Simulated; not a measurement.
# Rb2KF6V, PBE: a self-consistent calculation at fixed positions

Program: an electronic-structure code (development build), plane waves with its own PAW datasets. The cell is a slab in vacuum. It was generated, and needn't be a real material.

## Input

Lengths are in Å, energies in eV and positions fractional. Keys for the starting density, mixing and convergence are left out.

```yaml
crystal:
  lattice:
    - [6.286891, 0.0, 0.0]
    - [3.113539, 5.465087, 0.0]
    - [0.0, 0.0, 13.680515]
  atoms:
    - { symbol: Rb, position: [0.47286, 0.481019, 0.229809] }
    - { symbol: Rb, position: [0.795586, 0.763133, 0.042999] }
    - { symbol: K, position: [0.811949, 0.761462, 0.32528] }
    - { symbol: F, position: [0.956551, 0.436332, 0.211943] }
    - { symbol: F, position: [0.404208, 0.975461, 0.205661] }
    - { symbol: F, position: [0.271603, 0.811529, 0.07793] }
    - { symbol: F, position: [0.854487, 0.226753, 0.066667] }
    - { symbol: F, position: [0.232768, 0.324315, 0.049715] }
    - { symbol: F, position: [0.963126, 0.002448, 0.240692] }
    - { symbol: V, position: [0.134597, 0.126209, 0.137075] }
kpoints:
  mp_grid: { grid: [4, 4, 1], shift: [0.5, 0.5, 0.0] }
magnetization:
  spin_polarized: false
scf:
  occupations: { method: fermi_dirac }
  lower_state_search: "off"
hamiltonian:
  pseudopotentials: { kind: paw }
  xc: pbe
basis:
  ecutwfc: 420
```

## Result

- Free energy: -15844.1527 eV per cell, -1584.4153 eV per atom (its zero depends on the PAW datasets)
- Energy extrapolated to zero smearing: -15843.9653 eV per cell
- Valence electrons: 82
- k-points at the start of the run: 8
- Spin: not polarised

Electrons near each atom are the smooth valence density's integral over a sphere (radii in Å: Rb 1.40, K 1.40, F 0.96, V 1.40). The spheres may overlap, only waves up to 11 Å⁻¹ are summed, and the values aren't ionic charges.

| Atom | Electrons |
|---|---|
| Rb 1 | 7.44 |
| Rb 2 | 7.44 |
| K 3 | 7.87 |
| F 4 | 6.72 |
| F 5 | 6.77 |
| F 6 | 6.70 |
| F 7 | 6.72 |
| F 8 | 6.66 |
| F 9 | 6.68 |
| V 10 | 13.33 |

Long-wave Fourier components of the smooth valence density, as its integral over the cell times exp(-iG·r), in electrons:

| h k l | d, Å | Re | Im |
|---|---|---|---|
| 0 0 1 | 13.681 | 36.8 | -56.6 |
| 0 0 2 | 6.840 | -11.7 | -33.1 |
| 0 1 0 | 5.465 | 9.52 | -2.77 |
| 1 0 0 | 5.463 | 16.5 | -4.60 |
| 1 1 0 | 5.437 | -5.02 | -14.7 |
| 0 1 1 | 5.075 | 3.47 | -15.8 |
| 0 1 -1 | 5.075 | 6.92 | -1.03 |
| 1 0 1 | 5.073 | 5.30 | -20.7 |
| 1 0 -1 | 5.073 | 11.1 | 0.69 |
| 1 1 1 | 5.052 | -12.2 | -9.91 |
| 1 1 -1 | 5.052 | 11.3 | -13.0 |
| 0 0 3 | 4.560 | -3.60 | -5.21 |
| 0 1 2 | 4.270 | -15.1 | -8.65 |
| 0 1 -2 | 4.270 | 10.9 | 6.44 |

This state isn't known to be the ground state.
